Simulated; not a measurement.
# Yb2Tl4, PBE +U: a self-consistent calculation at fixed positions

Program: an electronic-structure code (development build), plane waves with its own PAW datasets. The cell is a known structure type with other elements put in, at an estimated volume. It was generated, and needn't be a real material.

## Input

Lengths are in Å, energies in eV and positions fractional. Keys for the starting density, mixing and convergence are left out.

```yaml
crystal:
  lattice:
    - [0.0, 3.97145242, 0.0]
    - [3.97145242, 0.0, 0.0]
    - [3.97145341, 3.97145341, -9.72732357]
  atoms:
    - { symbol: Yb, position: [0.0, 0.0, 0.0] }
    - { symbol: Yb, position: [0.0, 0.0, 0.5] }
    - { symbol: Tl, position: [0.325, 0.325, 0.175] }
    - { symbol: Tl, position: [0.325, 0.325, 0.675] }
    - { symbol: Tl, position: [0.675, 0.675, 0.325] }
    - { symbol: Tl, position: [0.675, 0.675, 0.825] }
kpoints:
  mp_grid: { grid: [5, 5, 2], shift: [0.0, 0.0, 0.5] }
magnetization:
  spin_polarized: true
scf:
  occupations: { method: cold, width: 0.0908 }
hamiltonian:
  pseudopotentials: { kind: paw }
  xc: pbe
  hubbard:
    projectors: all-electron-ortho-atomic
    sites: [{ species: Yb, l: f, u: 5.37, j: 0.93 }]
basis:
  ecutwfc: 420
```

## Result

- Free energy: -73366.7416 eV per cell, -12227.7903 eV per atom (its zero depends on the PAW datasets)
- Energy extrapolated to zero smearing: -73366.7426 eV per cell
- Valence electrons: 100
- k-points at the start of the run: 25 (the crystal's symmetry wasn't imposed)
- Spin: collinear, with every site's spin moment under 0.01 μB

Electrons near each atom are the smooth valence density's integral over a sphere (radii in Å: Yb 1.40, Tl 1.40). The spheres may overlap, only waves up to 11 Å⁻¹ are summed, and the values aren't ionic charges.

| Atom | Electrons |
|---|---|
| Yb 1 | 22.12 |
| Yb 2 | 22.12 |
| Tl 3 | 11.40 |
| Tl 4 | 11.40 |
| Tl 5 | 11.40 |
| Tl 6 | 11.40 |

Long-wave Fourier components of the smooth valence density, as its integral over the cell times exp(-iG·r), in electrons:

| h k l | d, Å | Re | Im |
|---|---|---|---|
| 0 0 2 | 4.864 | 17.0 | 0.00 |
| 0 1 2 | 3.677 | 21.4 | 0.00 |
| 1 0 2 | 3.677 | 21.4 | 0.00 |
| 0 1 0 | 3.677 | 21.4 | 0.00 |
| 1 0 0 | 3.677 | 21.4 | 0.00 |
| 1 -1 0 | 2.808 | 57.3 | 0.00 |
| 1 1 2 | 2.808 | 57.3 | 0.00 |
| 0 1 4 | 2.512 | 51.1 | 0.00 |
| 1 0 4 | 2.512 | 51.1 | 0.00 |
| 0 1 -2 | 2.512 | 51.1 | 0.00 |
| 1 0 -2 | 2.512 | 51.1 | 0.00 |
| 1 1 4 | 2.432 | 16.4 | 0.00 |
| 1 -1 2 | 2.432 | 16.4 | 0.00 |
| 1 -1 -2 | 2.432 | 16.4 | 0.00 |

This state isn't known to be the ground state.
